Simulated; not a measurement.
# H4PtNa2NBiCa3, r2SCAN: a self-consistent calculation at fixed positions

Program: an electronic-structure code (development build), plane waves with its own PAW datasets. The cell is a stack of two films. It was generated, and needn't be a real material.

## Input

Lengths are in Å, energies in eV and positions fractional. Keys for the starting density, mixing and convergence are left out.

```yaml
crystal:
  lattice:
    - [4.867775, -0.00986, -0.024929]
    - [-0.216176, -4.844921, -0.034684]
    - [-0.044774, 0.064513, 8.889417]
  atoms:
    - { symbol: H, position: [0.60064, 0.800945, 0.091173] }
    - { symbol: H, position: [0.883388, 0.513323, 0.334184] }
    - { symbol: H, position: [0.101244, 0.30515, 0.15209] }
    - { symbol: H, position: [0.314284, 0.091487, 0.331794] }
    - { symbol: Pt, position: [0.103486, 0.31943, 0.336131] }
    - { symbol: Na, position: [0.616758, 0.304771, 0.126802] }
    - { symbol: Na, position: [0.106489, 0.808204, 0.121987] }
    - { symbol: "N", position: [0.632004, 0.640116, 0.59308] }
    - { symbol: Bi, position: [0.150358, 0.138119, 0.85195] }
    - { symbol: Ca, position: [0.141657, 0.638833, 0.58976] }
    - { symbol: Ca, position: [0.633024, 0.632724, 0.853445] }
    - { symbol: Ca, position: [0.642885, 0.128407, 0.594689] }
kpoints:
  mp_grid: { grid: [4, 4, 2], shift: [0.0, 0.0, 0.5] }
magnetization:
  spin_polarized: false
scf:
  occupations: { method: fermi_dirac }
  lower_state_search: "off"
hamiltonian:
  pseudopotentials: { kind: paw }
  xc: r2scan
basis:
  ecutwfc: 500
```

## Result

- Free energy: -33843.3082 eV per cell, -2820.2757 eV per atom (its zero depends on the PAW datasets)
- Energy extrapolated to zero smearing: -33843.2793 eV per cell
- Valence electrons: 90
- k-points at the start of the run: 16
- Spin: not polarised

Electrons near each atom are the smooth valence density's integral over a sphere (radii in Å: H 0.66, Pt 1.40, Na 1.40, N 1.02, Bi 1.40, Ca 1.40). The spheres may overlap, only waves up to 11 Å⁻¹ are summed, and the values aren't ionic charges.

| Atom | Electrons |
|---|---|
| H 1 | 0.64 |
| H 2 | 0.86 |
| H 3 | 0.67 |
| H 4 | 0.79 |
| Pt 5 | 17.55 |
| Na 6 | 8.28 |
| Na 7 | 8.32 |
| N 8 | 4.72 |
| Bi 9 | 13.03 |
| Ca 10 | 8.58 |
| Ca 11 | 8.55 |
| Ca 12 | 8.51 |

Long-wave Fourier components of the smooth valence density, as its integral over the cell times exp(-iG·r), in electrons:

| h k l | d, Å | Re | Im |
|---|---|---|---|
| 0 0 1 | 8.888 | -1.80 | 1.46 |
| 1 0 0 | 4.863 | 10.8 | -8.94 |
| 0 1 0 | 4.845 | -6.42 | -12.9 |
| 0 0 2 | 4.444 | -5.03 | -2.58 |
| 1 0 -1 | 4.286 | 3.84 | 10.5 |
| 0 1 -1 | 4.280 | 17.9 | -3.49 |
| 1 0 1 | 4.247 | -8.80 | -10.4 |
| 0 1 1 | 4.228 | -4.07 | 7.82 |
| 1 -1 0 | 3.508 | 4.93 | -0.77 |
| 1 1 0 | 3.361 | -2.41 | -7.10 |
| 0 1 -2 | 3.299 | -13.6 | 9.70 |
| 1 0 -2 | 3.298 | -18.1 | -6.60 |
| 1 -1 1 | 3.266 | 12.2 | -5.90 |
| 1 0 2 | 3.263 | 6.15 | 16.9 |

This state isn't known to be the ground state.
